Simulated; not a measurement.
# Bi4O10Ge2, r2SCAN: a self-consistent calculation at fixed positions

Program: an electronic-structure code (development build), plane waves with its own PAW datasets. The cell is a slab in vacuum. It was generated, and needn't be a real material.

## Input

Lengths are in Å, energies in eV and positions fractional. Keys for the starting density, mixing and convergence are left out.

```yaml
crystal:
  lattice:
    - [8.088309, 0.0, 0.0]
    - [0.012456, 5.253325, 0.0]
    - [0.0, 0.0, 14.434399]
  atoms:
    - { symbol: Bi, position: [0.283677, 0.752515, 0.086469] }
    - { symbol: Bi, position: [0.556994, 0.240123, 0.176022] }
    - { symbol: Bi, position: [0.491565, 0.725216, 0.318023] }
    - { symbol: Bi, position: [0.184802, 0.255577, 0.290986] }
    - { symbol: O, position: [0.888975, 0.447533, 0.154115] }
    - { symbol: O, position: [0.971881, 0.965447, 0.080546] }
    - { symbol: O, position: [0.182448, 0.340294, 0.045153] }
    - { symbol: O, position: [0.66652, 0.84728, 0.195578] }
    - { symbol: O, position: [0.618866, 0.336655, 0.310909] }
    - { symbol: O, position: [0.053587, 0.81305, 0.271866] }
    - { symbol: Ge, position: [0.881391, 0.770374, 0.186895] }
    - { symbol: Ge, position: [0.980574, 0.254951, 0.058938] }
    - { symbol: O, position: [0.389179, 0.559061, 0.219411] }
    - { symbol: O, position: [0.45376, 0.99844, 0.036343] }
    - { symbol: O, position: [0.505308, 0.488561, 0.0257] }
    - { symbol: O, position: [0.373644, 0.036881, 0.210174] }
kpoints:
  mp_grid: { grid: [3, 4, 1], shift: [0.0, 0.0, 0.0] }
magnetization:
  spin_polarized: false
scf:
  occupations: { method: fermi_dirac, width: 0.0154 }
  lower_state_search: "off"
hamiltonian:
  pseudopotentials: { kind: paw }
  xc: r2scan
basis:
  ecutwfc: 500
```

## Result

- Free energy: -63918.8714 eV per cell, -3994.9295 eV per atom (its zero depends on the PAW datasets)
- Energy extrapolated to zero smearing: -63918.8651 eV per cell
- Valence electrons: 148
- k-points at the start of the run: 7
- Spin: not polarised

Electrons near each atom are the smooth valence density's integral over a sphere (radii in Å: Bi 1.40, O 0.95, Ge 1.40). The spheres may overlap, only waves up to 11 Å⁻¹ are summed, and the values aren't ionic charges.

| Atom | Electrons |
|---|---|
| Bi 1 | 12.74 |
| Bi 2 | 13.15 |
| Bi 3 | 13.01 |
| Bi 4 | 12.59 |
| O 5 | 5.77 |
| O 6 | 5.93 |
| O 7 | 5.67 |
| O 8 | 5.73 |
| O 9 | 5.62 |
| O 10 | 5.56 |
| Ge 11 | 14.04 |
| Ge 12 | 14.97 |
| O 13 | 5.88 |
| O 14 | 5.52 |
| O 15 | 5.32 |
| O 16 | 5.84 |

Long-wave Fourier components of the smooth valence density, as its integral over the cell times exp(-iG·r), in electrons:

| h k l | d, Å | Re | Im |
|---|---|---|---|
| 0 0 1 | 14.434 | 54.8 | -105 |
| 1 0 0 | 8.088 | -10.3 | -13.7 |
| 0 0 2 | 7.217 | -29.1 | -43.9 |
| 1 0 1 | 7.056 | 2.57 | 4.79 |
| 1 0 -1 | 7.056 | 13.5 | -15.9 |
| 1 0 2 | 5.385 | 16.1 | -18.7 |
| 1 0 -2 | 5.385 | 8.03 | 5.05 |
| 0 1 0 | 5.253 | -0.37 | -0.50 |
| 0 1 1 | 4.937 | 7.13 | -5.94 |
| 0 1 -1 | 4.937 | -2.16 | -5.24 |
| 0 0 3 | 4.811 | 4.88 | -2.26 |
| 1 1 0 | 4.410 | 1.20 | -6.74 |
| 1 -1 0 | 4.401 | 7.50 | 5.77 |
| 0 1 2 | 4.247 | -0.21 | -16.3 |

This state isn't known to be the ground state.
